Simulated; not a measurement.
# Li2Pt3Pd, a composed functional: a self-consistent calculation at fixed positions

Program: an electronic-structure code (development build), plane waves with its own PAW datasets. The cell is a crystal's, with a point defect. It was generated, and needn't be a real material.

## Input

Lengths are in Å, energies in eV and positions fractional. Keys for the starting density, mixing and convergence are left out.

```yaml
crystal:
  lattice:
    - [-0.018696, 3.827101, 3.834926]
    - [3.813368, -0.01203, 3.828261]
    - [3.813034, 3.820102, -0.011696]
  atoms:
    - { symbol: Li, position: [0.963131, 0.972001, 0.014694] }
    - { symbol: Li, position: [0.242605, 0.277088, 0.267198] }
    - { symbol: Pt, position: [0.615707, 0.619118, 0.649381] }
    - { symbol: Pd, position: [0.136028, 0.638967, 0.609157] }
    - { symbol: Pt, position: [0.636807, 0.61712, 0.166894] }
    - { symbol: Pt, position: [0.63086, 0.134445, 0.62925] }
kpoints:
  mp_grid: { grid: [2, 2, 2], shift: [0, 0, 0] }
magnetization:
  spin_polarized: false
scf:
  occupations: { method: fermi_dirac }
hamiltonian:
  pseudopotentials: { kind: paw }
  xc:
    exchange: pbe
    correlation: pbe
    exx: [{ coeff: 0.301, omega: 0.711 }, { coeff: 0.099 }]
basis:
  ecutwfc: 420
```

## Result

The hybrid ran on the mesh above. Its free energy and density were then corrected to a 4×4×4 mesh, by adding the change that a PBE run showed between the two meshes.

- Free energy: -44960.6433 eV per cell, -7493.4405 eV per atom (its zero depends on the PAW datasets)
- Valence electrons: 78
- k-points at the start of the run: 8
- Spin: not polarised

Electrons near each atom are the smooth valence density's integral over a sphere (radii in Å: Li 1.40, Pt 1.40, Pd 1.40). The spheres may overlap, only waves up to 11 Å⁻¹ are summed, and the values aren't ionic charges.

| Atom | Electrons |
|---|---|
| Li 1 | 2.46 |
| Li 2 | 2.42 |
| Pt 3 | 16.98 |
| Pd 4 | 17.30 |
| Pt 5 | 17.00 |
| Pt 6 | 16.96 |

Long-wave Fourier components of the smooth valence density, as its integral over the cell times exp(-iG·r), in electrons:

| h k l | d, Å | Re | Im |
|---|---|---|---|
| 1 0 0 | 4.435 | -17.6 | 17.8 |
| 0 1 0 | 4.425 | -19.0 | 17.9 |
| 0 0 1 | 4.424 | -20.3 | 16.2 |
| 1 1 1 | 4.406 | -21.2 | -12.8 |
| 1 1 0 | 3.837 | 4.16 | 1.49 |
| 1 0 1 | 3.830 | 1.84 | 0.33 |
| 0 1 1 | 3.822 | 2.63 | -0.10 |
| 1 0 -1 | 2.715 | 2.41 | 2.69 |
| 0 1 -1 | 2.712 | 4.25 | -2.51 |
| 1 -1 0 | 2.712 | 2.30 | -0.94 |
| 2 1 1 | 2.709 | 1.42 | -3.06 |
| 1 2 1 | 2.702 | 3.61 | -1.71 |
| 1 1 2 | 2.699 | 5.58 | 5.99 |
| 2 1 0 | 2.316 | 13.6 | 14.1 |

This state isn't known to be the ground state.
